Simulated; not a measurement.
# Cs2Cl2Br6, r2SCAN: a self-consistent calculation at fixed positions

Program: an electronic-structure code (development build), plane waves with its own PAW datasets. The cell is a known structure type with other elements put in, at an estimated volume. It was generated, and needn't be a real material.

## Input

Lengths are in Å, energies in eV and positions fractional. Keys for the starting density, mixing and convergence are left out.

```yaml
crystal:
  lattice:
    - [3.835262, 6.642869, 0.0]
    - [-3.835262, 6.642869, 0.0]
    - [0.0, 0.0, 6.579568]
  atoms:
    - { symbol: Cs, position: [0.3333, 0.3334, 0.75] }
    - { symbol: Cs, position: [0.6666, 0.6667, 0.25] }
    - { symbol: Cl, position: [0.0, 0.0, 0.0014] }
    - { symbol: Cl, position: [0.0, 0.0, 0.5014] }
    - { symbol: Br, position: [0.1572, 0.6856, 0.2772] }
    - { symbol: Br, position: [0.3144, 0.8428, 0.7772] }
    - { symbol: Br, position: [0.1572, 0.1572, 0.2772] }
    - { symbol: Br, position: [0.8428, 0.3144, 0.7772] }
    - { symbol: Br, position: [0.6856, 0.1572, 0.2772] }
    - { symbol: Br, position: [0.8428, 0.8428, 0.7772] }
kpoints:
  mp_grid: { grid: [3, 3, 3], shift: [0.0, 0.0, 0.5] }
magnetization:
  spin_polarized: false
scf:
  occupations: { method: fermi_dirac, width: 0.0153 }
  lower_state_search: "off"
hamiltonian:
  pseudopotentials: { kind: paw }
  xc: r2scan
basis:
  ecutwfc: 500
```

## Result

- Free energy: -30298.5770 eV per cell, -3029.8577 eV per atom (its zero depends on the PAW datasets)
- Energy extrapolated to zero smearing: -30298.5701 eV per cell
- Valence electrons: 74
- k-points at the start of the run: 10
- Spin: not polarised

Electrons near each atom are the smooth valence density's integral over a sphere (radii in Å: Cs 1.40, Cl 1.28, Br 1.40). The spheres may overlap, only waves up to 11 Å⁻¹ are summed, and the values aren't ionic charges.

| Atom | Electrons |
|---|---|
| Cs 1 | 6.67 |
| Cs 2 | 6.67 |
| Cl 3 | 6.10 |
| Cl 4 | 6.10 |
| Br 5 | 5.98 |
| Br 6 | 5.98 |
| Br 7 | 5.98 |
| Br 8 | 5.98 |
| Br 9 | 5.98 |
| Br 10 | 5.98 |

Long-wave Fourier components of the smooth valence density, as its integral over the cell times exp(-iG·r), in electrons:

| h k l | d, Å | Re | Im |
|---|---|---|---|
| 1 1 0 | 6.643 | 13.3 | 0.00 |
| 0 1 0 | 6.643 | 13.3 | 0.00 |
| 1 0 0 | 6.643 | 13.3 | 0.00 |
| 1 1 1 | 4.675 | -2.21 | -1.27 |
| 1 1 -1 | 4.675 | 2.21 | -1.27 |
| 0 1 1 | 4.675 | 2.21 | 1.27 |
| 0 1 -1 | 4.675 | -2.21 | 1.27 |
| 1 0 1 | 4.675 | 2.21 | 1.27 |
| 1 0 -1 | 4.675 | -2.21 | 1.27 |
| 1 2 0 | 3.835 | 9.61 | 0.00 |
| 2 1 0 | 3.835 | 9.61 | 0.00 |
| 1 -1 0 | 3.835 | 9.61 | 0.01 |
| 2 2 0 | 3.321 | -5.92 | 0.00 |
| 0 2 0 | 3.321 | -5.91 | 0.00 |

This state isn't known to be the ground state.
